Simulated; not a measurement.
# F4Cr, PBE: a self-consistent calculation at fixed positions

Program: an electronic-structure code (development build), plane waves with its own PAW datasets. The system is an isolated atom, molecule or cluster in a periodic box.

## Input

Lengths are in Å, energies in eV and positions fractional. Keys for the starting density, mixing and convergence are left out.

```yaml
crystal:
  lattice:
    - [9.246933, 0.0, 0.0]
    - [0.0, 8.828202, 0.0]
    - [0.0, 0.0, 10.589469]
  atoms:
    - { symbol: F, position: [0.615183025, 0.526931463, 0.511442323] }
    - { symbol: Cr, position: [0.443217798, 0.590436868, 0.496417176] }
    - { symbol: F, position: [0.452385582, 0.578191847, 0.33602975] }
    - { symbol: F, position: [0.443751489, 0.59693077, 0.66397025] }
    - { symbol: F, position: [0.384816975, 0.40306923, 0.511813371] }
kpoints:
  mp_grid: { grid: [1, 1, 1], shift: [0.0, 0.0, 0.0] }
magnetization:
  spin_polarized: false
scf:
  occupations: { method: gaussian, width: 0.168 }
  lower_state_search: "off"
hamiltonian:
  pseudopotentials: { kind: paw }
  xc: pbe
basis:
  ecutwfc: 420
```

## Result

- Free energy: -6608.9899 eV per cell, -1321.7980 eV per atom (its zero depends on the PAW datasets)
- Energy extrapolated to zero smearing: -6608.8826 eV per cell
- Valence electrons: 42
- k-points at the start of the run: 1
- Spin: not polarised

Electrons near each atom are the smooth valence density's integral over a sphere (radii in Å: F 0.96, Cr 1.40). The spheres may overlap, only waves up to 11 Å⁻¹ are summed, and the values aren't ionic charges.

| Atom | Electrons |
|---|---|
| F 1 | 6.69 |
| Cr 2 | 15.47 |
| F 3 | 6.70 |
| F 4 | 6.66 |
| F 5 | 6.66 |

Long-wave Fourier components of the smooth valence density, as its integral over the cell times exp(-iG·r), in electrons:

| h k l | d, Å | Re | Im |
|---|---|---|---|
| 0 0 1 | 10.589 | -33.9 | 0.79 |
| 1 0 0 | 9.247 | -35.5 | -8.85 |
| 0 1 0 | 8.828 | -35.1 | 11.1 |
| 1 0 1 | 6.965 | 28.4 | 6.03 |
| 1 0 -1 | 6.965 | 28.0 | 6.87 |
| 0 1 1 | 6.781 | 28.2 | -7.65 |
| 0 1 -1 | 6.781 | 28.7 | -6.99 |
| 1 1 0 | 6.385 | 30.7 | -4.17 |
| 1 -1 0 | 6.385 | 28.4 | 17.1 |
| 1 1 1 | 5.468 | -23.4 | 2.73 |
| 1 1 -1 | 5.468 | -23.8 | 2.52 |
| 1 -1 1 | 5.468 | -23.8 | -11.7 |
| 1 -1 -1 | 5.468 | -23.3 | -11.7 |
| 0 0 2 | 5.295 | 18.2 | -1.43 |

This state isn't known to be the ground state.
